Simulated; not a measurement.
# Ge2Tb, a composed functional: a self-consistent calculation at fixed positions

Program: an electronic-structure code (development build), plane waves with its own PAW datasets. The cell is a known structure type with other elements put in, then strained and with its atoms displaced. It was generated, and needn't be a real material.

## Input

Lengths are in Å, energies in eV and positions fractional. Keys for the starting density, mixing and convergence are left out.

```yaml
crystal:
  lattice:
    - [3.988435, 0.000625, -0.034688]
    - [-1.993676, 3.428677, -0.002461]
    - [-0.037398, -0.024655, 4.250172]
  atoms:
    - { symbol: Ge, position: [0.349468, 0.680251, 0.51024] }
    - { symbol: Ge, position: [0.675158, 0.33339, 0.499102] }
    - { symbol: Tb, position: [0.973488, 0.982816, 0.97041] }
kpoints:
  mp_grid: { grid: [5, 5, 4], shift: [0.5, 0.0, 0.5] }
magnetization:
  spin_polarized: false
scf:
  occupations: { method: fermi_dirac, width: 0.0704 }
  lower_state_search: "off"
hamiltonian:
  pseudopotentials: { kind: paw }
  xc: { exchange: rpw86, correlation: pbe }
basis:
  ecutwfc: 420
```

## Result

- Free energy: -18656.2007 eV per cell, -6218.7336 eV per atom (its zero depends on the PAW datasets)
- Energy extrapolated to zero smearing: -18656.0574 eV per cell
- Valence electrons: 47
- k-points at the start of the run: 50
- Spin: not polarised

Electrons near each atom are the smooth valence density's integral over a sphere (radii in Å: Ge 1.40, Tb 1.40). The spheres may overlap, only waves up to 11 Å⁻¹ are summed, and the values aren't ionic charges.

| Atom | Electrons |
|---|---|
| Ge 1 | 13.44 |
| Ge 2 | 13.44 |
| Tb 3 | 16.99 |

Long-wave Fourier components of the smooth valence density, as its integral over the cell times exp(-iG·r), in electrons:

| h k l | d, Å | Re | Im |
|---|---|---|---|
| 0 0 1 | 4.250 | -8.53 | 3.36 |
| 1 0 0 | 3.448 | 1.77 | 3.00 |
| 1 -1 0 | 3.447 | 2.01 | 1.13 |
| 0 1 0 | 3.429 | 3.05 | 1.81 |
| 1 0 -1 | 2.705 | 19.6 | -0.65 |
| 1 -1 -1 | 2.689 | 20.5 | -1.41 |
| 0 1 -1 | 2.684 | 19.5 | -0.96 |
| 1 -1 1 | 2.665 | 18.9 | 2.00 |
| 0 1 1 | 2.654 | 17.8 | 2.49 |
| 1 0 1 | 2.650 | 19.7 | 2.57 |
| 0 0 2 | 2.125 | 22.9 | 2.12 |
| 2 -1 0 | 1.994 | 22.0 | 0.09 |
| 1 1 0 | 1.983 | 21.7 | 0.33 |
| 1 -2 0 | 1.983 | 22.1 | -0.26 |

A later search on this cell and these settings reached a state 8.6 meV per atom lower, so the state above isn't the ground state.
